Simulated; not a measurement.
# Zn2Sn2Pr2, r2SCAN: a self-consistent calculation at fixed positions

Program: an electronic-structure code (development build), plane waves with its own PAW datasets. The cell is a known structure type with other elements put in, then strained and with its atoms displaced. It was generated, and needn't be a real material.

## Input

Lengths are in Å, energies in eV and positions fractional. Keys for the starting density, mixing and convergence are left out.

```yaml
crystal:
  lattice:
    - [4.261925, -0.002387, 0.003361]
    - [-0.002387, 4.322306, -0.038313]
    - [0.005554, -0.06331, 7.291083]
  atoms:
    - { symbol: Zn, position: [0.996607, 0.996963, 0.002601] }
    - { symbol: Zn, position: [0.512033, 0.521492, 0.985277] }
    - { symbol: Sn, position: [0.026336, 0.483236, 0.826334] }
    - { symbol: Sn, position: [0.466378, 0.990411, 0.179887] }
    - { symbol: Pr, position: [0.974401, 0.51917, 0.332968] }
    - { symbol: Pr, position: [0.49776, 0.000484, 0.669116] }
kpoints:
  mp_grid: { grid: [4, 4, 3], shift: [0.5, 0.5, 0.5] }
magnetization:
  spin_polarized: false
scf:
  occupations: { method: gaussian, width: 0.0112 }
  lower_state_search: standard
hamiltonian:
  pseudopotentials: { kind: paw }
  xc: r2scan
basis:
  ecutwfc: 500
```

## Result

- Free energy: -32624.1570 eV per cell, -5437.3595 eV per atom (its zero depends on the PAW datasets)
- Energy extrapolated to zero smearing: -32624.1562 eV per cell
- Valence electrons: 78
- k-points at the start of the run: 24
- Spin: not polarised

Electrons near each atom are the smooth valence density's integral over a sphere (radii in Å: Zn 1.40, Sn 1.40, Pr 1.40). The spheres may overlap, only waves up to 11 Å⁻¹ are summed, and the values aren't ionic charges.

| Atom | Electrons |
|---|---|
| Zn 1 | 11.79 |
| Zn 2 | 11.81 |
| Sn 3 | 12.72 |
| Sn 4 | 12.65 |
| Pr 5 | 10.42 |
| Pr 6 | 10.43 |

Long-wave Fourier components of the smooth valence density, as its integral over the cell times exp(-iG·r), in electrons:

| h k l | d, Å | Re | Im |
|---|---|---|---|
| 0 0 1 | 7.290 | 22.6 | 0.70 |
| 0 1 0 | 4.322 | 0.19 | 2.02 |
| 1 0 0 | 4.262 | 0.00 | -1.79 |
| 0 1 -1 | 3.747 | -2.27 | 6.55 |
| 0 1 1 | 3.689 | 1.95 | -4.97 |
| 1 0 1 | 3.682 | 1.01 | 2.35 |
| 1 0 -1 | 3.677 | -0.23 | -4.72 |
| 0 0 2 | 3.645 | -0.53 | 1.96 |
| 1 -1 0 | 3.036 | -10.0 | -0.15 |
| 1 1 0 | 3.033 | -10.5 | -3.47 |
| 1 -1 1 | 2.816 | 10.3 | 2.40 |
| 1 1 -1 | 2.812 | 16.5 | -2.37 |
| 0 1 -2 | 2.811 | -0.70 | 23.6 |
| 1 -1 -1 | 2.790 | 18.3 | 0.93 |

This state isn't known to be the ground state.
